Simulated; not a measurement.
# MnTiF6, PBEsol +U: a self-consistent calculation at fixed positions

Program: an electronic-structure code (development build), plane waves with its own PAW datasets. The cell is a known structure type with other elements put in, at an estimated volume. It was generated, and needn't be a real material.

## Input

Lengths are in Å, energies in eV and positions fractional. Keys for the starting density, mixing and convergence are left out.

```yaml
crystal:
  lattice:
    - [5.341027, 0.0, 0.0]
    - [-2.670513, 4.625468, 0.0]
    - [0.0, -3.083642, 4.760477]
  atoms:
    - { symbol: Mn, position: [0.5, 0.0, 0.5], spin: 4.5, spin_axis: [0.0, -0.54367, 0.8393] }
    - { symbol: Ti, position: [0.0, 0.0, 0.0], spin: -1, spin_axis: [0.0, -0.54367, 0.8393] }
    - { symbol: F, position: [0.3427, 0.4819, 0.2427] }
    - { symbol: F, position: [0.7608, 0.1035, 0.2427] }
    - { symbol: F, position: [0.1392, 0.9, 0.2427] }
    - { symbol: F, position: [0.6573, 0.5181, 0.7573] }
    - { symbol: F, position: [0.2392, 0.8965, 0.7573] }
    - { symbol: F, position: [0.8608, 0.1, 0.7573] }
kpoints:
  mp_grid: { grid: [4, 5, 4], shift: [0.5, 0.5, 0.5] }
magnetization:
  noncollinear: true
  spin_orbit: false
scf:
  occupations: { method: fermi_dirac, width: 0.0109 }
hamiltonian:
  pseudopotentials: { kind: paw }
  xc: pbesol
  hubbard:
    projectors: all-electron-ortho-atomic
    sites: [{ species: Ti, l: d, u_eff: 2.47 }]
basis:
  ecutwfc: 420
```

## Result

- Free energy: -11150.3248 eV per cell, -1393.7906 eV per atom (its zero depends on the PAW datasets)
- Energy extrapolated to zero smearing: -11150.3248 eV per cell
- Valence electrons: 69
- k-points at the start of the run: 40
- Spin: spinor wavefunctions
- Total spin moment of the cell: about (0.0, -2.7, 4.2) μB

Electrons near each atom are the smooth valence density's integral over a sphere (radii in Å: Mn 1.40, Ti 1.40, F 0.96). The spheres may overlap, only waves up to 11 Å⁻¹ are summed, and the values aren't ionic charges. The spin moments are the program's own, under a smooth weight round each atom that overlaps its neighbours', so an atom can show some of a neighbour's spin and they needn't add up to the total.

| Atom | Electrons | Spin moment (x, y, z), μB |
|---|---|---|
| Mn 1 | 14.13 | 0.00, -2.28, 3.52 |
| Ti 2 | 11.48 | 0.00, -0.10, 0.16 |
| F 3 | 6.70 | 0.00, -0.09, 0.13 |
| F 4 | 6.70 | 0.00, -0.09, 0.13 |
| F 5 | 6.70 | 0.00, -0.09, 0.13 |
| F 6 | 6.70 | 0.00, -0.09, 0.13 |
| F 7 | 6.70 | 0.00, -0.09, 0.13 |
| F 8 | 6.70 | 0.00, -0.09, 0.13 |

Eigenvalues of the Hubbard occupation matrices (spin and orbital together):

- Ti 2 3d: 0.13 0.13 0.14 0.16 0.18 0.18 0.23 0.23 0.28 0.28

Long-wave Fourier components of the smooth valence density, as its integral over the cell times exp(-iG·r), in electrons:

| h k l | d, Å | Re | Im |
|---|---|---|---|
| 0 0 1 | 4.761 | -1.53 | 0.00 |
| 0 1 -1 | 4.400 | -1.30 | 0.00 |
| 1 0 0 | 4.400 | -1.30 | 0.00 |
| 1 -1 0 | 4.400 | -1.30 | 0.00 |
| 0 1 0 | 3.882 | 27.2 | 0.00 |
| 1 0 -1 | 3.882 | 27.2 | 0.00 |
| 1 -1 1 | 3.882 | 27.2 | 0.00 |
| 1 0 1 | 2.826 | 10.3 | 0.00 |
| 1 -1 -1 | 2.826 | 10.3 | 0.00 |
| 0 1 -2 | 2.826 | 10.3 | 0.00 |
| 1 1 -1 | 2.671 | 2.71 | 0.00 |
| 1 -2 1 | 2.671 | 2.71 | 0.00 |
| 2 -1 0 | 2.671 | 2.71 | 0.00 |
| 0 1 1 | 2.430 | -4.11 | 0.00 |

This state isn't known to be the ground state.
